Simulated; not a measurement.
# MoZnCs2F6, PBE: a self-consistent calculation at fixed positions

Program: an electronic-structure code (development build), plane waves with its own PAW datasets. The cell is a known structure type with other elements put in, then strained and with its atoms displaced. It was generated, and needn't be a real material.

## Input

Lengths are in Å, energies in eV and positions fractional. Keys for the starting density, mixing and convergence are left out.

```yaml
crystal:
  lattice:
    - [0.00682, 4.541636, 4.531978]
    - [4.486706, 0.035125, 4.503673]
    - [4.500262, 4.526887, 0.021569]
  atoms:
    - { symbol: Mo, position: [0.999973, 0.007252, 0.019885] }
    - { symbol: Zn, position: [0.498164, 0.492825, 0.506111] }
    - { symbol: Cs, position: [0.240474, 0.249425, 0.273808] }
    - { symbol: Cs, position: [0.697808, 0.771827, 0.736055] }
    - { symbol: F, position: [0.730095, 0.257464, 0.259762] }
    - { symbol: F, position: [0.257429, 0.725909, 0.268943] }
    - { symbol: F, position: [0.267564, 0.769049, 0.737952] }
    - { symbol: F, position: [0.713776, 0.218453, 0.775496] }
    - { symbol: F, position: [0.296736, 0.279776, 0.71143] }
    - { symbol: F, position: [0.740039, 0.727376, 0.23294] }
kpoints:
  mp_grid: { grid: [4, 4, 4], shift: [0.0, 0.0, 0.0] }
magnetization:
  spin_polarized: false
scf:
  occupations: { method: fermi_dirac }
  lower_state_search: "off"
hamiltonian:
  pseudopotentials: { kind: paw }
  xc: pbe
basis:
  ecutwfc: 420
```

## Result

- Free energy: -24469.9514 eV per cell, -2446.9951 eV per atom (its zero depends on the PAW datasets)
- Energy extrapolated to zero smearing: -24469.7677 eV per cell
- Valence electrons: 86
- k-points at the start of the run: 36
- Spin: not polarised

Electrons near each atom are the smooth valence density's integral over a sphere (radii in Å: Mo 1.40, Zn 1.40, Cs 1.40, F 0.96). The spheres may overlap, only waves up to 11 Å⁻¹ are summed, and the values aren't ionic charges.

| Atom | Electrons |
|---|---|
| Mo 1 | 12.13 |
| Zn 2 | 11.24 |
| Cs 3 | 6.69 |
| Cs 4 | 6.72 |
| F 5 | 6.68 |
| F 6 | 6.67 |
| F 7 | 6.66 |
| F 8 | 6.65 |
| F 9 | 6.70 |
| F 10 | 6.65 |

Long-wave Fourier components of the smooth valence density, as its integral over the cell times exp(-iG·r), in electrons:

| h k l | d, Å | Re | Im |
|---|---|---|---|
| 1 1 1 | 5.226 | -1.42 | -2.25 |
| 1 0 0 | 5.215 | -6.38 | -0.31 |
| 0 0 1 | 5.193 | -2.17 | -1.10 |
| 0 1 0 | 5.172 | 0.29 | -0.93 |
| 1 0 1 | 4.516 | 22.6 | -1.67 |
| 1 1 0 | 4.507 | 22.3 | 2.75 |
| 0 1 1 | 4.490 | 22.0 | 2.70 |
| 2 1 1 | 3.208 | 13.1 | -1.53 |
| 1 1 2 | 3.192 | 11.0 | 1.06 |
| 1 0 -1 | 3.183 | 12.4 | 8.67 |
| 1 2 1 | 3.178 | 12.5 | 3.87 |
| 1 -1 0 | 3.177 | 11.8 | 0.64 |
| 0 1 -1 | 3.173 | 12.8 | -1.22 |
| 2 1 2 | 2.733 | -3.07 | -2.75 |

This state isn't known to be the ground state.
